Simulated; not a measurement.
# In4La4, a composed functional: a self-consistent calculation at fixed positions

Program: an electronic-structure code (development build), plane waves with its own PAW datasets. The cell is a known structure type with other elements put in, then strained and with its atoms displaced. It was generated, and needn't be a real material.

## Input

Lengths are in Å, energies in eV and positions fractional. Keys for the starting density, mixing and convergence are left out.

```yaml
crystal:
  lattice:
    - [4.828432, 0.000362, 0.018592]
    - [2.41367, -7.029942, -0.027223]
    - [-0.027507, -0.035787, -7.152084]
  atoms:
    - { symbol: In, position: [0.472581, 0.195034, 0.437099] }
    - { symbol: In, position: [0.60744, 0.780046, 0.910749] }
    - { symbol: In, position: [0.559163, 0.830024, 0.567264] }
    - { symbol: In, position: [0.341632, 0.225651, 0.0579] }
    - { symbol: La, position: [0.042911, 0.895324, 0.243183] }
    - { symbol: La, position: [0.924023, 0.108173, 0.775393] }
    - { symbol: La, position: [0.203815, 0.564064, 0.732612] }
    - { symbol: La, position: [0.732715, 0.46185, 0.236694] }
kpoints:
  mp_grid: { grid: [4, 3, 3], shift: [0.0, 0.0, 0.5] }
magnetization:
  spin_polarized: false
scf:
  occupations: { method: fermi_dirac, width: 0.1097 }
  lower_state_search: "off"
hamiltonian:
  pseudopotentials: { kind: paw }
  xc: { exchange: r2scan, correlation: pbe }
basis:
  ecutwfc: 500
```

## Result

- Free energy: -47505.4272 eV per cell, -5938.1784 eV per atom (its zero depends on the PAW datasets)
- Energy extrapolated to zero smearing: -47505.3223 eV per cell
- Valence electrons: 96
- k-points at the start of the run: 19
- Spin: not polarised

Electrons near each atom are the smooth valence density's integral over a sphere (radii in Å: In 1.40, La 1.40). The spheres may overlap, only waves up to 11 Å⁻¹ are summed, and the values aren't ionic charges.

| Atom | Electrons |
|---|---|
| In 1 | 11.68 |
| In 2 | 11.76 |
| In 3 | 11.78 |
| In 4 | 11.65 |
| La 5 | 8.16 |
| La 6 | 8.19 |
| La 7 | 8.20 |
| La 8 | 8.19 |

Long-wave Fourier components of the smooth valence density, as its integral over the cell times exp(-iG·r), in electrons:

| h k l | d, Å | Re | Im |
|---|---|---|---|
| 0 0 1 | 7.152 | 0.98 | 2.23 |
| 0 1 0 | 7.030 | 10.7 | 0.39 |
| 0 1 1 | 5.039 | -16.0 | 0.17 |
| 0 1 -1 | 4.988 | 8.99 | -2.65 |
| 1 0 0 | 4.567 | -19.1 | 1.36 |
| 1 1 0 | 4.566 | -13.6 | 1.47 |
| 1 0 -1 | 3.868 | 7.05 | -2.22 |
| 1 1 -1 | 3.856 | -4.28 | -1.77 |
| 1 1 1 | 3.842 | 0.31 | -7.60 |
| 1 0 1 | 3.831 | 5.49 | -2.88 |
| 0 0 2 | 3.576 | 2.56 | 0.94 |
| 0 2 0 | 3.515 | -17.5 | 1.04 |
| 1 -1 0 | 3.363 | 8.85 | 1.39 |
| 1 2 0 | 3.363 | 14.0 | -0.88 |

This state isn't known to be the ground state.
